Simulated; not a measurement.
# C4B2N2, PBE: a self-consistent calculation at fixed positions

Program: an electronic-structure code (development build), plane waves with its own PAW datasets. The cell is strained, with displaced atoms. It was generated, and needn't be a real material.

## Input

Lengths are in Å, energies in eV and positions fractional. Keys for the starting density, mixing and convergence are left out.

```yaml
crystal:
  lattice:
    - [3.53745, -0.014136, 0.009448]
    - [-0.014315, 3.565328, -0.036731]
    - [0.009446, -0.036264, 3.541118]
  atoms:
    - { symbol: C, position: [0.485806, 0.241848, 0.253114] }
    - { symbol: C, position: [0.504171, 0.751815, 0.749454] }
    - { symbol: B, position: [0.997678, 0.746066, 0.241297] }
    - { symbol: B, position: [0.012153, 0.224496, 0.742697] }
    - { symbol: "N", position: [0.247089, 0.999104, 0.994239] }
    - { symbol: "N", position: [0.71854, 0.009687, 0.513582] }
    - { symbol: C, position: [0.729154, 0.500884, 0.996313] }
    - { symbol: C, position: [0.27025, 0.495042, 0.490771] }
kpoints:
  mp_grid: { grid: [5, 5, 5], shift: [0.5, 0.0, 0.0] }
magnetization:
  spin_polarized: false
scf:
  occupations: { method: gaussian, width: 0.0864 }
  lower_state_search: "off"
hamiltonian:
  pseudopotentials: { kind: paw }
  xc: pbe
basis:
  ecutwfc: 420
```

## Result

- Free energy: -2083.2111 eV per cell, -260.4014 eV per atom (its zero depends on the PAW datasets)
- Energy extrapolated to zero smearing: -2083.2111 eV per cell
- Valence electrons: 32
- k-points at the start of the run: 63
- Spin: not polarised

Electrons near each atom are the smooth valence density's integral over a sphere (radii in Å: C 1.06, B 1.15, N 1.02). The spheres may overlap, only waves up to 11 Å⁻¹ are summed, and the values aren't ionic charges.

| Atom | Electrons |
|---|---|
| C 1 | 4.83 |
| C 2 | 4.84 |
| B 3 | 4.25 |
| B 4 | 4.50 |
| N 5 | 5.62 |
| N 6 | 5.59 |
| C 7 | 4.73 |
| C 8 | 4.85 |

Long-wave Fourier components of the smooth valence density, as the integral over the cell of the density times exp(-iG·r), in electrons:

| h k l | d, Å | Re | Im |
|---|---|---|---|
| 0 1 0 | 3.565 | 2.03 | -0.27 |
| 0 0 1 | 3.541 | -0.03 | 0.36 |
| 1 0 0 | 3.537 | -3.01 | -0.32 |
| 0 1 -1 | 2.538 | 1.42 | -0.14 |
| 1 -1 0 | 2.521 | 0.17 | -0.09 |
| 1 0 1 | 2.509 | 0.26 | -1.61 |
| 1 1 0 | 2.501 | -0.22 | -0.04 |
| 1 0 -1 | 2.496 | 1.06 | -1.54 |
| 0 1 1 | 2.487 | -1.35 | 0.94 |
| 1 -1 1 | 2.071 | -3.42 | -7.36 |
| 1 1 -1 | 2.053 | -3.52 | -7.45 |
| 1 -1 -1 | 2.036 | 4.34 | -7.24 |
| 1 1 1 | 2.033 | 4.21 | -6.94 |
| 0 2 0 | 1.782 | 2.75 | -0.36 |

This state isn't known to be the ground state.
